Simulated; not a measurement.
# NiTlS2, HSE06: a self-consistent calculation at fixed positions

Program: an electronic-structure code (development build), plane waves with its own PAW datasets. The cell is a known structure type with other elements put in, at an estimated volume. It was generated, and needn't be a real material.

## Input

Lengths are in Å, energies in eV and positions fractional. Keys for the starting density, mixing and convergence are left out.

```yaml
crystal:
  lattice:
    - [1.757619, 3.044282, 0.0]
    - [-1.757619, 3.044282, 0.0]
    - [0.0, 0.0, 6.567563]
  atoms:
    - { symbol: Ni, position: [0.0, 0.0, 0.0], spin: 2.0 }
    - { symbol: Tl, position: [0.0, 0.0, 0.5] }
    - { symbol: S, position: [0.3333, 0.3334, 0.245] }
    - { symbol: S, position: [0.6667, 0.6666, 0.755] }
kpoints:
  mp_grid: { grid: [6, 6, 3], shift: [0, 0, 0] }
magnetization:
  spin_polarized: true
scf:
  occupations: { method: fermi_dirac }
hamiltonian:
  pseudopotentials: { kind: paw }
  xc: hse06
basis:
  ecutwfc: 420
```

## Result

- Free energy: -19090.5489 eV per cell, -4772.6372 eV per atom (its zero depends on the PAW datasets)
- Energy extrapolated to zero smearing: -19090.5322 eV per cell
- Valence electrons: 43
- k-points at the start of the run: 34
- Spin: collinear
- Total spin moment of the cell: about 1.5 μB

Electrons near each atom are the smooth valence density's integral over a sphere (radii in Å: Ni 1.38, Tl 1.40, S 1.32). The spheres may overlap, only waves up to 11 Å⁻¹ are summed, and the values aren't ionic charges. The spin moments are the program's own, from other spheres that don't overlap.

| Atom | Electrons | Spin moment, μB |
|---|---|---|
| Ni 1 | 17.02 | 1.51 |
| Tl 2 | 11.44 | -0.06 |
| S 3 | 5.43 | 0.06 |
| S 4 | 5.43 | 0.06 |

Long-wave Fourier components of the smooth valence density, as its integral over the cell times exp(-iG·r), in electrons:

| h k l | d, Å | Re | Im |
|---|---|---|---|
| 0 0 1 | 6.568 | 5.96 | 0.00 |
| 0 0 2 | 3.284 | 15.4 | 0.00 |
| 0 1 0 | 3.044 | 17.9 | 0.00 |
| 1 1 0 | 3.044 | 17.9 | 0.00 |
| 1 0 0 | 3.044 | 17.9 | 0.00 |
| 0 1 1 | 2.762 | 2.66 | 0.00 |
| 0 1 -1 | 2.762 | 10.4 | 0.00 |
| 1 1 1 | 2.762 | 10.4 | 0.00 |
| 1 1 -1 | 2.762 | 2.66 | 0.00 |
| 1 0 1 | 2.762 | 2.66 | 0.00 |
| 1 0 -1 | 2.762 | 10.4 | 0.00 |
| 0 1 2 | 2.232 | 17.3 | 0.00 |
| 0 1 -2 | 2.232 | 17.4 | 0.00 |
| 1 1 2 | 2.232 | 17.4 | 0.00 |

This state isn't known to be the ground state.
